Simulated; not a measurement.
# Cd6Lu2, a composed functional: a self-consistent calculation at fixed positions

Program: an electronic-structure code (development build), plane waves with its own PAW datasets. The cell is disordered. It was generated, and needn't be a real material.

## Input

Lengths are in Å, energies in eV and positions fractional. Keys for the starting density, mixing and convergence are left out.

```yaml
crystal:
  lattice:
    - [5.208477, 0.523648, -0.035483]
    - [1.326501, 5.948238, -1.072537]
    - [0.328767, -0.729858, 6.388224]
  atoms:
    - { symbol: Cd, position: [0.876568, 0.813879, 0.028441] }
    - { symbol: Cd, position: [0.703538, 0.010342, 0.570485] }
    - { symbol: Cd, position: [0.628319, 0.361263, 0.357681] }
    - { symbol: Cd, position: [0.071502, 0.557755, 0.453364] }
    - { symbol: Lu, position: [0.306933, 0.970546, 0.249882] }
    - { symbol: Lu, position: [0.322264, 0.341215, 0.971236] }
    - { symbol: Cd, position: [0.817573, 0.417555, 0.752736] }
    - { symbol: Cd, position: [0.301451, 0.84728, 0.747366] }
kpoints:
  mp_grid: { grid: [4, 3, 3], shift: [0.0, 0.5, 0.0] }
magnetization:
  spin_polarized: false
scf:
  occupations: { method: methfessel_paxton, width: 0.0187 }
  lower_state_search: "off"
hamiltonian:
  pseudopotentials: { kind: paw }
  xc:
    exchange: { pbe: { weight: 1.0, kappa: 1.027, mu: 0.16 } }
    correlation: pbesol
basis:
  ecutwfc: 420
```

## Result

- Free energy: -78635.1087 eV per cell, -9829.3886 eV per atom (its zero depends on the PAW datasets)
- Energy extrapolated to zero smearing: -78635.1086 eV per cell
- Valence electrons: 170
- k-points at the start of the run: 19
- Spin: not polarised

Electrons near each atom are the smooth valence density's integral over a sphere (radii in Å: Cd 1.40, Lu 1.40). The spheres may overlap, only waves up to 11 Å⁻¹ are summed, and the values aren't ionic charges.

| Atom | Electrons |
|---|---|
| Cd 1 | 18.85 |
| Cd 2 | 18.90 |
| Cd 3 | 18.86 |
| Cd 4 | 18.88 |
| Lu 5 | 22.79 |
| Lu 6 | 22.84 |
| Cd 7 | 18.92 |
| Cd 8 | 18.81 |

Long-wave Fourier components of the smooth valence density, as its integral over the cell times exp(-iG·r), in electrons:

| h k l | d, Å | Re | Im |
|---|---|---|---|
| 0 0 1 | 6.149 | -4.93 | 2.89 |
| 0 1 0 | 5.620 | 1.14 | -0.86 |
| 0 1 -1 | 4.936 | 5.20 | 9.53 |
| 1 0 0 | 4.935 | -4.31 | -6.44 |
| 1 1 0 | 4.528 | -7.52 | 12.2 |
| 1 0 1 | 4.113 | -12.3 | -13.1 |
| 1 1 -1 | 3.876 | -17.9 | 2.63 |
| 0 1 1 | 3.647 | -1.76 | -7.10 |
| 1 0 -1 | 3.630 | 11.9 | -26.4 |
| 1 1 1 | 3.452 | -5.69 | 7.75 |
| 1 -1 0 | 3.217 | -23.9 | -30.5 |
| 1 -1 1 | 3.200 | 28.3 | -19.3 |
| 0 1 -2 | 3.111 | -34.1 | 28.8 |
| 0 0 2 | 3.074 | 1.46 | 11.7 |

This state isn't known to be the ground state.
